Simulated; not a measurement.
# Br6Cr2Cs2, PBE: a self-consistent calculation at fixed positions

Program: an electronic-structure code (development build), plane waves with its own PAW datasets. The cell is a slab in vacuum. It was generated, and needn't be a real material.

## Input

Lengths are in Å, energies in eV and positions fractional. Keys for the starting density, mixing and convergence are left out.

```yaml
crystal:
  lattice:
    - [7.722642, 0.0, 0.0]
    - [0.367878, 6.736192, 0.0]
    - [0.0, 0.0, 13.940827]
  atoms:
    - { symbol: Br, position: [0.032674, 0.239373, 0.340275] }
    - { symbol: Br, position: [0.265406, 0.774624, 0.384476] }
    - { symbol: Br, position: [0.545419, 0.273703, 0.338559] }
    - { symbol: Br, position: [0.528964, 0.837711, 0.149852] }
    - { symbol: Br, position: [0.227936, 0.269152, 0.091635] }
    - { symbol: Br, position: [0.031769, 0.747548, 0.163714] }
    - { symbol: Cr, position: [0.292994, 0.988775, 0.248662] }
    - { symbol: Cr, position: [0.342135, 0.495739, 0.24087] }
    - { symbol: Cs, position: [0.80967, 0.737181, 0.399934] }
    - { symbol: Cs, position: [0.794631, 0.319424, 0.0699] }
kpoints:
  mp_grid: { grid: [3, 3, 1], shift: [0.0, 0.5, 0.0] }
magnetization:
  spin_polarized: false
scf:
  occupations: { method: fermi_dirac }
  lower_state_search: "off"
hamiltonian:
  pseudopotentials: { kind: paw }
  xc: pbe
basis:
  ecutwfc: 420
```

## Result

- Free energy: -34801.3790 eV per cell, -3480.1379 eV per atom (its zero depends on the PAW datasets)
- Energy extrapolated to zero smearing: -34801.0699 eV per cell
- Valence electrons: 88
- k-points at the start of the run: 5
- Spin: not polarised

Electrons near each atom are the smooth valence density's integral over a sphere (radii in Å: Br 1.40, Cr 1.40, Cs 1.40). The spheres may overlap, only waves up to 11 Å⁻¹ are summed, and the values aren't ionic charges.

| Atom | Electrons |
|---|---|
| Br 1 | 6.02 |
| Br 2 | 6.11 |
| Br 3 | 6.05 |
| Br 4 | 6.06 |
| Br 5 | 6.04 |
| Br 6 | 6.02 |
| Cr 7 | 12.93 |
| Cr 8 | 12.74 |
| Cs 9 | 6.67 |
| Cs 10 | 6.67 |

Long-wave Fourier components of the smooth valence density, as its integral over the cell times exp(-iG·r), in electrons:

| h k l | d, Å | Re | Im |
|---|---|---|---|
| 0 0 1 | 13.941 | 2.59 | -66.9 |
| 1 0 0 | 7.711 | -5.39 | -21.7 |
| 0 0 2 | 6.970 | -25.4 | -0.13 |
| 1 0 1 | 6.748 | -23.1 | 6.74 |
| 1 0 -1 | 6.748 | 22.7 | -8.12 |
| 0 1 0 | 6.736 | -0.71 | 0.27 |
| 0 1 1 | 6.065 | -0.21 | -8.20 |
| 0 1 -1 | 6.065 | -3.63 | -6.89 |
| 1 1 0 | 5.216 | 1.40 | -4.30 |
| 1 0 2 | 5.171 | 8.57 | 24.5 |
| 1 0 -2 | 5.171 | 12.8 | 22.7 |
| 1 -1 0 | 4.941 | -0.14 | -4.11 |
| 1 1 1 | 4.885 | -3.80 | -4.81 |
| 1 1 -1 | 4.885 | 0.46 | -0.42 |

This state isn't known to be the ground state.
